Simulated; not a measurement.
# Ge2Ba2Tl2, PBE: a self-consistent calculation at fixed positions

Program: an electronic-structure code (development build), plane waves with its own PAW datasets. The cell is a known structure type with other elements put in, at an estimated volume. It was generated, and needn't be a real material.

## Input

Lengths are in Å, energies in eV and positions fractional. Keys for the starting density, mixing and convergence are left out.

```yaml
crystal:
  lattice:
    - [4.686995, 0.0, 0.0]
    - [-2.343498, 4.059062, 0.0]
    - [0.0, 0.0, 10.153228]
  atoms:
    - { symbol: Ge, position: [0.3333, 0.6667, 0.25] }
    - { symbol: Ge, position: [0.6666, 0.3333, 0.75] }
    - { symbol: Ba, position: [0.0, 0.0, 0.0] }
    - { symbol: Ba, position: [0.0, 0.0, 0.5] }
    - { symbol: Tl, position: [0.3333, 0.6667, 0.75] }
    - { symbol: Tl, position: [0.6666, 0.3333, 0.25] }
kpoints:
  mp_grid: { grid: [5, 5, 2], shift: [0.0, 0.0, 0.0] }
magnetization:
  spin_polarized: false
scf:
  occupations: { method: fermi_dirac }
  lower_state_search: "off"
hamiltonian:
  pseudopotentials: { kind: paw }
  xc: pbe
basis:
  ecutwfc: 420
```

## Result

- Free energy: -43379.4563 eV per cell, -7229.9094 eV per atom (its zero depends on the PAW datasets)
- Energy extrapolated to zero smearing: -43379.4062 eV per cell
- Valence electrons: 74
- k-points at the start of the run: 18
- Spin: not polarised

Electrons near each atom are the smooth valence density's integral over a sphere (radii in Å: Ge 1.40, Ba 1.40, Tl 1.40). The spheres may overlap, only waves up to 11 Å⁻¹ are summed, and the values aren't ionic charges.

| Atom | Electrons |
|---|---|
| Ge 1 | 12.87 |
| Ge 2 | 12.87 |
| Ba 3 | 7.41 |
| Ba 4 | 7.41 |
| Tl 5 | 11.41 |
| Tl 6 | 11.41 |

Long-wave Fourier components of the smooth valence density, as its integral over the cell times exp(-iG·r), in electrons:

| h k l | d, Å | Re | Im |
|---|---|---|---|
| 0 0 2 | 5.077 | -31.5 | 0.00 |
| 0 1 0 | 4.059 | -9.78 | 0.00 |
| 1 0 0 | 4.059 | -9.79 | -0.01 |
| 1 -1 0 | 4.059 | -9.79 | -0.01 |
| 0 1 1 | 3.769 | 4.10 | 0.00 |
| 0 1 -1 | 3.769 | -4.10 | 0.00 |
| 1 0 1 | 3.769 | -4.10 | 0.00 |
| 1 0 -1 | 3.769 | 4.10 | 0.00 |
| 1 -1 1 | 3.769 | 4.10 | 0.00 |
| 1 -1 -1 | 3.769 | -4.10 | 0.00 |
| 0 1 2 | 3.170 | 24.7 | 0.00 |
| 0 1 -2 | 3.170 | 24.7 | 0.00 |
| 1 0 2 | 3.170 | 24.8 | 0.01 |
| 1 0 -2 | 3.170 | 24.8 | 0.01 |

This state isn't known to be the ground state.
